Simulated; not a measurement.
# Cs2MoCl6, a composed functional: a self-consistent calculation at fixed positions

Program: an electronic-structure code (development build), plane waves with its own PAW datasets. The cell is a slab in vacuum. It was generated, and needn't be a real material.

## Input

Lengths are in Å, energies in eV and positions fractional. Keys for the starting density, mixing and convergence are left out.

```yaml
crystal:
  lattice:
    - [7.479736, 0.0, 0.0]
    - [-3.748795, -6.419667, 0.0]
    - [0.0, 0.0, 21.82252846]
  atoms:
    - { symbol: Cs, position: [0.293918, 0.685323, 0.39335661] }
    - { symbol: Cs, position: [0.959899, 0.013906, 0.53680614] }
    - { symbol: Mo, position: [0.300899, 0.698425, 0.61049427] }
    - { symbol: Cl, position: [0.451663, 0.52485, 0.54011512] }
    - { symbol: Cl, position: [0.989394, 0.538076, 0.53623872] }
    - { symbol: Cl, position: [0.816777, 0.179156, 0.39217655] }
    - { symbol: Cl, position: [0.267826, 0.195794, 0.38950574] }
    - { symbol: Cl, position: [0.824487, 0.730143, 0.39104025] }
    - { symbol: Cl, position: [0.451107, 0.003695, 0.53964033] }
kpoints:
  mp_grid: { grid: [3, 3, 1], shift: [0.0, 0.5, 0.0] }
magnetization:
  spin_polarized: false
scf:
  occupations: { method: fermi_dirac }
  lower_state_search: "off"
hamiltonian:
  pseudopotentials: { kind: paw }
  xc: { exchange: r2scan, correlation: pbesol }
efield:
  axis: 3
  dipole_correction: true
basis:
  ecutwfc: 500
```

## Result

- Free energy: -22890.5331 eV per cell, -2543.3926 eV per atom (its zero depends on the PAW datasets)
- Energy extrapolated to zero smearing: -22890.3184 eV per cell
- Valence electrons: 74
- k-points at the start of the run: 5
- Spin: not polarised

Electrons near each atom are the smooth valence density's integral over a sphere (radii in Å: Cs 1.40, Mo 1.40, Cl 1.28). The spheres may overlap, only waves up to 11 Å⁻¹ are summed, and the values aren't ionic charges.

| Atom | Electrons |
|---|---|
| Cs 1 | 6.68 |
| Cs 2 | 6.67 |
| Mo 3 | 12.14 |
| Cl 4 | 6.15 |
| Cl 5 | 6.15 |
| Cl 6 | 6.01 |
| Cl 7 | 6.01 |
| Cl 8 | 6.02 |
| Cl 9 | 6.17 |

Long-wave Fourier components of the smooth valence density, as the integral over the cell of the density times exp(-iG·r), in electrons:

| h k l | d, Å | Re | Im |
|---|---|---|---|
| 0 0 1 | 21.823 | -62.3 | -3.01 |
| 0 0 2 | 10.911 | 33.4 | 1.85 |
| 0 0 3 | 7.274 | -1.93 | 4.69 |
| 1 -1 0 | 6.467 | -7.84 | 10.9 |
| 1 0 0 | 6.459 | -0.02 | -14.3 |
| 0 1 0 | 6.420 | -1.77 | 13.7 |
| 1 -1 1 | 6.200 | 2.95 | -15.7 |
| 1 -1 -1 | 6.200 | 9.14 | -1.58 |
| 1 0 1 | 6.194 | 6.50 | 7.00 |
| 1 0 -1 | 6.194 | -6.88 | 15.3 |
| 0 1 1 | 6.159 | -5.79 | -14.0 |
| 0 1 -1 | 6.159 | 8.27 | -7.72 |
| 1 -1 2 | 5.563 | 2.96 | 13.3 |
| 1 -1 -2 | 5.563 | -6.32 | -7.42 |

This state isn't known to be the ground state.
